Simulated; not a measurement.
# SnBa2O4, PBE: a self-consistent calculation at fixed positions

Program: an electronic-structure code (development build), plane waves with its own PAW datasets. The cell matches entry 1539932 of the Crystallography Open Database, at 1.036 times its volume per atom.

## Input

Lengths are in Å, energies in eV and positions fractional. Keys for the starting density, mixing and convergence are left out.

```yaml
crystal:
  lattice:
    - [0.0, 4.179108, 0.0]
    - [4.179108, 0.0, 0.0]
    - [2.089554, 2.089554, -6.713894]
  atoms:
    - { symbol: Sn, position: [0.0, 0.0, 0.0] }
    - { symbol: Ba, position: [0.355, 0.355, 0.29] }
    - { symbol: Ba, position: [0.645, 0.645, 0.71] }
    - { symbol: O, position: [0.0, 0.5, 0.0] }
    - { symbol: O, position: [0.5, 0.0, 0.0] }
    - { symbol: O, position: [0.155, 0.155, 0.69] }
    - { symbol: O, position: [0.845, 0.845, 0.31] }
kpoints:
  mp_grid: { grid: [5, 5, 3], shift: [0.5, 0.5, 0.0] }
magnetization:
  spin_polarized: false
scf:
  occupations: { method: fermi_dirac }
  lower_state_search: "off"
hamiltonian:
  pseudopotentials: { kind: paw }
  xc: pbe
basis:
  ecutwfc: 420
```

## Result

- Free energy: -20199.5059 eV per cell, -2885.6437 eV per atom (its zero depends on the PAW datasets)
- Energy extrapolated to zero smearing: -20199.5059 eV per cell
- Valence electrons: 58
- k-points at the start of the run: 24
- Spin: not polarised

Electrons near each atom are the smooth valence density's integral over a sphere (radii in Å: Sn 1.40, Ba 1.40, O 0.95). The spheres may overlap, only waves up to 11 Å⁻¹ are summed, and the values aren't ionic charges.

| Atom | Electrons |
|---|---|
| Sn 1 | 12.68 |
| Ba 2 | 7.39 |
| Ba 3 | 7.39 |
| O 4 | 5.72 |
| O 5 | 5.72 |
| O 6 | 5.62 |
| O 7 | 5.62 |

Long-wave Fourier components of the smooth valence density, as its integral over the cell times exp(-iG·r), in electrons:

| h k l | d, Å | Re | Im |
|---|---|---|---|
| 0 0 1 | 6.714 | 15.6 | 0.00 |
| 0 1 0 | 3.990 | 9.29 | 0.00 |
| 0 1 1 | 3.990 | 9.29 | 0.00 |
| 1 0 0 | 3.990 | 9.29 | 0.00 |
| 1 0 1 | 3.990 | 9.29 | 0.00 |
| 0 0 2 | 3.357 | 3.93 | 0.00 |
| 0 1 2 | 3.055 | 5.64 | 0.00 |
| 0 1 -1 | 3.055 | 5.64 | 0.00 |
| 1 0 2 | 3.055 | 5.64 | 0.00 |
| 1 0 -1 | 3.055 | 5.64 | 0.00 |
| 1 1 1 | 2.955 | 14.7 | 0.00 |
| 1 -1 0 | 2.955 | 14.7 | 0.00 |
| 1 1 0 | 2.705 | -5.66 | 0.00 |
| 1 1 2 | 2.705 | -5.66 | 0.00 |

This state isn't known to be the ground state.
